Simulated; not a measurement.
# Ir3Hf, a composed functional: a self-consistent calculation at fixed positions

Program: an electronic-structure code (development build), plane waves with its own PAW datasets. The cell is a known structure type with other elements put in, at an estimated volume. It was generated, and needn't be a real material.

## Input

Lengths are in Å, energies in eV and positions fractional. Keys for the starting density, mixing and convergence are left out.

```yaml
crystal:
  lattice:
    - [4.004074, 0.0, 0.0]
    - [0.0, 4.004074, 0.0]
    - [0.0, 0.0, 4.004074]
  atoms:
    - { symbol: Ir, position: [0.0, 0.5, 0.5] }
    - { symbol: Ir, position: [0.5, 0.0, 0.5] }
    - { symbol: Ir, position: [0.5, 0.5, 0.0] }
    - { symbol: Hf, position: [0.0, 0.0, 0.0] }
kpoints:
  mp_grid: { grid: [5, 5, 5], shift: [0.5, 0.5, 0.5] }
magnetization:
  spin_polarized: false
scf:
  occupations: { method: fermi_dirac }
  lower_state_search: "off"
hamiltonian:
  pseudopotentials: { kind: paw }
  xc: { exchange: slater, correlation: lyp }
basis:
  ecutwfc: 420
```

## Result

- Free energy: -50063.1051 eV per cell, -12515.7763 eV per atom (its zero depends on the PAW datasets)
- Energy extrapolated to zero smearing: -50063.0377 eV per cell
- Valence electrons: 77
- k-points at the start of the run: 10
- Spin: not polarised

Electrons near each atom are the smooth valence density's integral over a sphere (radii in Å: Ir 1.40, Hf 1.40). The spheres may overlap, only waves up to 11 Å⁻¹ are summed, and the values aren't ionic charges.

| Atom | Electrons |
|---|---|
| Ir 1 | 16.02 |
| Ir 2 | 16.02 |
| Ir 3 | 16.02 |
| Hf 4 | 24.24 |

Long-wave Fourier components of the smooth valence density, as its integral over the cell times exp(-iG·r), in electrons:

| h k l | d, Å | Re | Im |
|---|---|---|---|
| 0 0 1 | 4.004 | 7.94 | 0.00 |
| 0 1 0 | 4.004 | 7.94 | 0.00 |
| 1 0 0 | 4.004 | 7.94 | 0.00 |
| 0 1 1 | 2.831 | 7.36 | 0.00 |
| 0 1 -1 | 2.831 | 7.36 | 0.00 |
| 1 0 1 | 2.831 | 7.36 | 0.00 |
| 1 0 -1 | 2.831 | 7.36 | 0.00 |
| 1 1 0 | 2.831 | 7.36 | 0.00 |
| 1 -1 0 | 2.831 | 7.36 | 0.00 |
| 1 1 1 | 2.312 | 35.6 | 0.00 |
| 1 1 -1 | 2.312 | 35.6 | 0.00 |
| 1 -1 1 | 2.312 | 35.6 | 0.00 |
| 1 -1 -1 | 2.312 | 35.6 | 0.00 |
| 0 0 2 | 2.002 | 29.0 | 0.00 |

This state isn't known to be the ground state.
